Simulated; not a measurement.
# Bi4Se3, PBE: a self-consistent calculation at fixed positions

Program: an electronic-structure code (development build), plane waves with its own PAW datasets. The cell is a known structure type with other elements put in, at an estimated volume. It was generated, and needn't be a real material.

## Input

Lengths are in Å, energies in eV and positions fractional. Keys for the starting density, mixing and convergence are left out.

```yaml
crystal:
  lattice:
    - [2.124423, 3.679603, 0.0]
    - [-2.124423, 3.679603, 0.0]
    - [0.0, -2.453068, 13.374475]
  atoms:
    - { symbol: Bi, position: [0.142, 0.142, 0.426] }
    - { symbol: Bi, position: [0.858, 0.858, 0.574] }
    - { symbol: Bi, position: [0.287, 0.287, 0.861] }
    - { symbol: Bi, position: [0.713, 0.713, 0.139] }
    - { symbol: Se, position: [0.0, 0.0, 0.0] }
    - { symbol: Se, position: [0.426, 0.426, 0.278] }
    - { symbol: Se, position: [0.574, 0.574, 0.722] }
kpoints:
  mp_grid: { grid: [5, 5, 2], shift: [0.5, 0.5, 0.5] }
magnetization:
  spin_polarized: false
scf:
  occupations: { method: fermi_dirac, width: 0.0133 }
  lower_state_search: "off"
hamiltonian:
  pseudopotentials: { kind: paw }
  xc: pbe
basis:
  ecutwfc: 420
```

## Result

- Free energy: -65994.7072 eV per cell, -9427.8153 eV per atom (its zero depends on the PAW datasets)
- Energy extrapolated to zero smearing: -65994.7062 eV per cell
- Valence electrons: 108
- k-points at the start of the run: 15
- Spin: not polarised

Electrons near each atom are the smooth valence density's integral over a sphere (radii in Å: Bi 1.40, Se 1.40). The spheres may overlap, only waves up to 11 Å⁻¹ are summed, and the values aren't ionic charges.

| Atom | Electrons |
|---|---|
| Bi 1 | 12.76 |
| Bi 2 | 12.76 |
| Bi 3 | 12.61 |
| Bi 4 | 12.61 |
| Se 5 | 14.92 |
| Se 6 | 14.84 |
| Se 7 | 14.84 |

Long-wave Fourier components of the smooth valence density, as its integral over the cell times exp(-iG·r), in electrons:

| h k l | d, Å | Re | Im |
|---|---|---|---|
| 0 0 1 | 13.374 | 2.84 | 0.00 |
| 0 0 2 | 6.687 | -1.91 | 0.00 |
| 0 0 3 | 4.458 | 3.99 | 0.00 |
| 0 1 0 | 3.664 | -1.99 | 0.00 |
| 1 0 0 | 3.664 | -1.99 | 0.00 |
| 1 1 -1 | 3.664 | -1.99 | 0.00 |
| 0 1 -1 | 3.619 | 5.89 | 0.00 |
| 1 0 -1 | 3.619 | 5.89 | 0.00 |
| 1 1 0 | 3.619 | 5.88 | 0.00 |
| 0 1 1 | 3.454 | -0.64 | 0.00 |
| 1 0 1 | 3.454 | -0.64 | 0.00 |
| 1 1 -2 | 3.454 | -0.63 | 0.00 |
| 0 1 -2 | 3.345 | 7.18 | 0.00 |
| 1 0 -2 | 3.345 | 7.18 | 0.00 |

This state isn't known to be the ground state.
